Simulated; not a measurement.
# Te8Tb4Co4, PBE: a self-consistent calculation at fixed positions

Program: an electronic-structure code (development build), plane waves with its own PAW datasets. The cell is a known structure type with other elements put in, at an estimated volume. It was generated, and needn't be a real material.

## Input

Lengths are in Å, energies in eV and positions fractional. Keys for the starting density, mixing and convergence are left out.

```yaml
crystal:
  lattice:
    - [8.465084, 0.0, 0.0]
    - [0.0, 6.532092, 0.0]
    - [-3.758919, 0.0, 7.22481]
  atoms:
    - { symbol: Te, position: [0.1786, 0.7517, 0.0914] }
    - { symbol: Te, position: [0.8214, 0.2517, 0.4086] }
    - { symbol: Te, position: [0.8214, 0.2483, 0.9086] }
    - { symbol: Te, position: [0.1786, 0.7483, 0.5914] }
    - { symbol: Te, position: [0.7274, 0.7434, 0.6332] }
    - { symbol: Te, position: [0.2726, 0.2434, 0.8668] }
    - { symbol: Te, position: [0.2726, 0.2566, 0.3668] }
    - { symbol: Te, position: [0.7274, 0.7566, 0.1332] }
    - { symbol: Tb, position: [0.4908, 0.4857, 0.2011] }
    - { symbol: Tb, position: [0.5092, 0.9857, 0.2989] }
    - { symbol: Tb, position: [0.5092, 0.5143, 0.7989] }
    - { symbol: Tb, position: [0.4908, 0.0143, 0.7011] }
    - { symbol: Co, position: [0.3853, 0.6496, 0.4378] }
    - { symbol: Co, position: [0.6147, 0.1496, 0.0622] }
    - { symbol: Co, position: [0.6147, 0.3504, 0.5622] }
    - { symbol: Co, position: [0.3853, 0.8504, 0.9378] }
kpoints:
  mp_grid: { grid: [3, 3, 3], shift: [0.0, 0.0, 0.5] }
magnetization:
  spin_polarized: false
scf:
  occupations: { method: fermi_dirac }
  lower_state_search: "off"
hamiltonian:
  pseudopotentials: { kind: paw }
  xc: pbe
basis:
  ecutwfc: 420
```

## Result

- Free energy: -116106.8660 eV per cell, -7256.6791 eV per atom (its zero depends on the PAW datasets)
- Energy extrapolated to zero smearing: -116105.2510 eV per cell
- Valence electrons: 272
- k-points at the start of the run: 10
- Spin: not polarised

Electrons near each atom are the smooth valence density's integral over a sphere (radii in Å: Te 1.40, Tb 1.40, Co 1.39). The spheres may overlap, only waves up to 11 Å⁻¹ are summed, and the values aren't ionic charges.

| Atom | Electrons |
|---|---|
| Te 1 | 14.16 |
| Te 2 | 14.16 |
| Te 3 | 14.16 |
| Te 4 | 14.16 |
| Te 5 | 14.19 |
| Te 6 | 14.19 |
| Te 7 | 14.19 |
| Te 8 | 14.19 |
| Tb 9 | 17.13 |
| Tb 10 | 17.13 |
| Tb 11 | 17.13 |
| Tb 12 | 17.13 |
| Co 13 | 16.79 |
| Co 14 | 16.79 |
| Co 15 | 16.79 |
| Co 16 | 16.79 |

Long-wave Fourier components of the smooth valence density, as its integral over the cell times exp(-iG·r), in electrons:

| h k l | d, Å | Re | Im |
|---|---|---|---|
| 1 0 0 | 7.510 | -100 | 0.00 |
| 1 1 0 | 4.928 | 27.4 | 0.00 |
| 1 -1 0 | 4.928 | -27.4 | 0.00 |
| 0 1 1 | 4.845 | 16.1 | 0.00 |
| 0 1 -1 | 4.845 | 16.1 | 0.00 |
| 1 1 -1 | 4.805 | -19.7 | 0.00 |
| 1 -1 -1 | 4.805 | -19.7 | 0.00 |
| 1 0 -2 | 4.071 | -7.49 | 0.00 |
| 2 0 0 | 3.755 | -9.37 | 0.00 |
| 0 0 2 | 3.612 | 9.17 | 0.00 |
| 1 1 1 | 3.596 | 5.47 | 0.00 |
| 1 -1 1 | 3.596 | 5.47 | 0.00 |
| 2 1 -1 | 3.547 | 5.29 | 0.00 |
| 2 -1 -1 | 3.547 | 5.29 | 0.00 |

This state isn't known to be the ground state.
